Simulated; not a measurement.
# Cr6Pt2, r2SCAN: a self-consistent calculation at fixed positions

Program: an electronic-structure code (development build), plane waves with its own PAW datasets. The cell is strained, with displaced atoms. It was generated, and needn't be a real material.

## Input

Lengths are in Å, energies in eV and positions fractional. Keys for the starting density, mixing and convergence are left out.

```yaml
crystal:
  lattice:
    - [4.599945, 0.002273, 0.011424]
    - [0.002273, 4.609291, 0.027727]
    - [0.011424, 0.027727, 4.587635]
  atoms:
    - { symbol: Cr, position: [0.255491, 0.996065, 0.504053] }
    - { symbol: Cr, position: [0.513419, 0.770345, 0.984812] }
    - { symbol: Cr, position: [0.754082, 0.019755, 0.498163] }
    - { symbol: Cr, position: [0.501621, 0.254266, 0.99467] }
    - { symbol: Cr, position: [0.974602, 0.494063, 0.753578] }
    - { symbol: Cr, position: [0.004689, 0.527321, 0.255927] }
    - { symbol: Pt, position: [0.020195, 0.989964, 0.001201] }
    - { symbol: Pt, position: [0.509594, 0.518735, 0.491464] }
kpoints:
  mp_grid: { grid: [4, 4, 4], shift: [0.5, 0.0, 0.5] }
magnetization:
  spin_polarized: false
scf:
  occupations: { method: fermi_dirac }
  lower_state_search: "off"
hamiltonian:
  pseudopotentials: { kind: paw }
  xc: r2scan
basis:
  ecutwfc: 500
```

## Result

- Free energy: -45368.0040 eV per cell, -5671.0005 eV per atom (its zero depends on the PAW datasets)
- Energy extrapolated to zero smearing: -45367.8404 eV per cell
- Valence electrons: 120
- k-points at the start of the run: 32
- Spin: not polarised

Electrons near each atom are the smooth valence density's integral over a sphere (radii in Å: Cr 1.40, Pt 1.40). The spheres may overlap, only waves up to 11 Å⁻¹ are summed, and the values aren't ionic charges.

| Atom | Electrons |
|---|---|
| Cr 1 | 14.01 |
| Cr 2 | 14.07 |
| Cr 3 | 13.99 |
| Cr 4 | 13.95 |
| Cr 5 | 13.99 |
| Cr 6 | 14.02 |
| Pt 7 | 17.61 |
| Pt 8 | 17.58 |

Long-wave Fourier components of the smooth valence density, as the integral over the cell of the density times exp(-iG·r), in electrons:

| h k l | d, Å | Re | Im |
|---|---|---|---|
| 0 1 0 | 4.609 | 1.34 | 2.90 |
| 1 0 0 | 4.600 | -0.31 | 1.67 |
| 0 0 1 | 4.587 | -0.21 | 0.80 |
| 0 1 1 | 3.271 | 6.12 | 0.81 |
| 1 1 0 | 3.257 | 3.28 | -2.67 |
| 1 0 1 | 3.256 | 1.76 | -2.08 |
| 1 -1 0 | 3.254 | 1.53 | -4.20 |
| 1 0 -1 | 3.240 | 4.85 | -0.32 |
| 0 1 -1 | 3.232 | 2.99 | -0.47 |
| 1 1 1 | 2.671 | 1.72 | 0.53 |
| 1 -1 -1 | 2.660 | 1.47 | -1.72 |
| 1 -1 1 | 2.648 | 0.72 | -3.01 |
| 1 1 -1 | 2.641 | -6.55 | 2.05 |
| 0 2 0 | 2.304 | 30.5 | -2.02 |

This state isn't known to be the ground state. Spin polarisation was switched off, and a magnetic state may lie much lower.
